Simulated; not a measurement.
# Cu2Au2Ge6, r2SCAN: a self-consistent calculation at fixed positions

Program: an electronic-structure code (development build), plane waves with its own PAW datasets. The cell is a known structure type with other elements put in, at an estimated volume. It was generated, and needn't be a real material.

## Input

Lengths are in Å, energies in eV and positions fractional. Keys for the starting density, mixing and convergence are left out.

```yaml
crystal:
  lattice:
    - [2.9948839, 5.18728763, 0.0]
    - [-2.9948839, 5.18728763, 0.0]
    - [0.0, 0.0, 5.57012531]
  atoms:
    - { symbol: Cu, position: [0.3333, 0.3334, 0.75] }
    - { symbol: Cu, position: [0.6666, 0.6667, 0.25] }
    - { symbol: Au, position: [0.0, 0.0, 0.0] }
    - { symbol: Au, position: [0.0, 0.0, 0.5] }
    - { symbol: Ge, position: [0.19335, 0.19335, 0.25] }
    - { symbol: Ge, position: [0.80665, 0.3867, 0.75] }
    - { symbol: Ge, position: [0.6133, 0.19335, 0.25] }
    - { symbol: Ge, position: [0.80665, 0.80665, 0.75] }
    - { symbol: Ge, position: [0.19335, 0.6133, 0.25] }
    - { symbol: Ge, position: [0.3867, 0.80665, 0.75] }
kpoints:
  mp_grid: { grid: [4, 4, 3], shift: [0.0, 0.0, 0.0] }
magnetization:
  spin_polarized: false
scf:
  occupations: { method: methfessel_paxton, width: 0.0899 }
  lower_state_search: "off"
hamiltonian:
  pseudopotentials: { kind: paw }
  xc: r2scan
basis:
  ecutwfc: 500
```

## Result

- Free energy: -65399.6151 eV per cell, -6539.9615 eV per atom (its zero depends on the PAW datasets)
- Energy extrapolated to zero smearing: -65399.6146 eV per cell
- Valence electrons: 160
- k-points at the start of the run: 14
- Spin: not polarised

Electrons near each atom are the smooth valence density's integral over a sphere (radii in Å: Cu 1.40, Au 1.40, Ge 1.40). The spheres may overlap, only waves up to 11 Å⁻¹ are summed, and the values aren't ionic charges.

| Atom | Electrons |
|---|---|
| Cu 1 | 18.19 |
| Cu 2 | 18.19 |
| Au 3 | 18.52 |
| Au 4 | 18.52 |
| Ge 5 | 13.20 |
| Ge 6 | 13.20 |
| Ge 7 | 13.20 |
| Ge 8 | 13.20 |
| Ge 9 | 13.20 |
| Ge 10 | 13.20 |

Long-wave Fourier components of the smooth valence density, as its integral over the cell times exp(-iG·r), in electrons:

| h k l | d, Å | Re | Im |
|---|---|---|---|
| 0 1 0 | 5.187 | 13.1 | 0.01 |
| 1 0 0 | 5.187 | 13.1 | -0.01 |
| 1 1 0 | 5.187 | 13.1 | 0.00 |
| 0 1 1 | 3.796 | 1.06 | -0.01 |
| 0 1 -1 | 3.796 | -1.06 | 0.01 |
| 1 0 1 | 3.796 | 1.06 | 0.01 |
| 1 0 -1 | 3.796 | -1.06 | -0.01 |
| 1 1 1 | 3.796 | -1.06 | 0.00 |
| 1 1 -1 | 3.796 | 1.06 | 0.00 |
| 1 -1 0 | 2.995 | 38.0 | 0.02 |
| 1 2 0 | 2.995 | 38.0 | -0.01 |
| 2 1 0 | 2.995 | 38.0 | 0.01 |
| 0 0 2 | 2.785 | -61.6 | 0.00 |
| 0 2 0 | 2.594 | -17.4 | 0.01 |

This state isn't known to be the ground state.
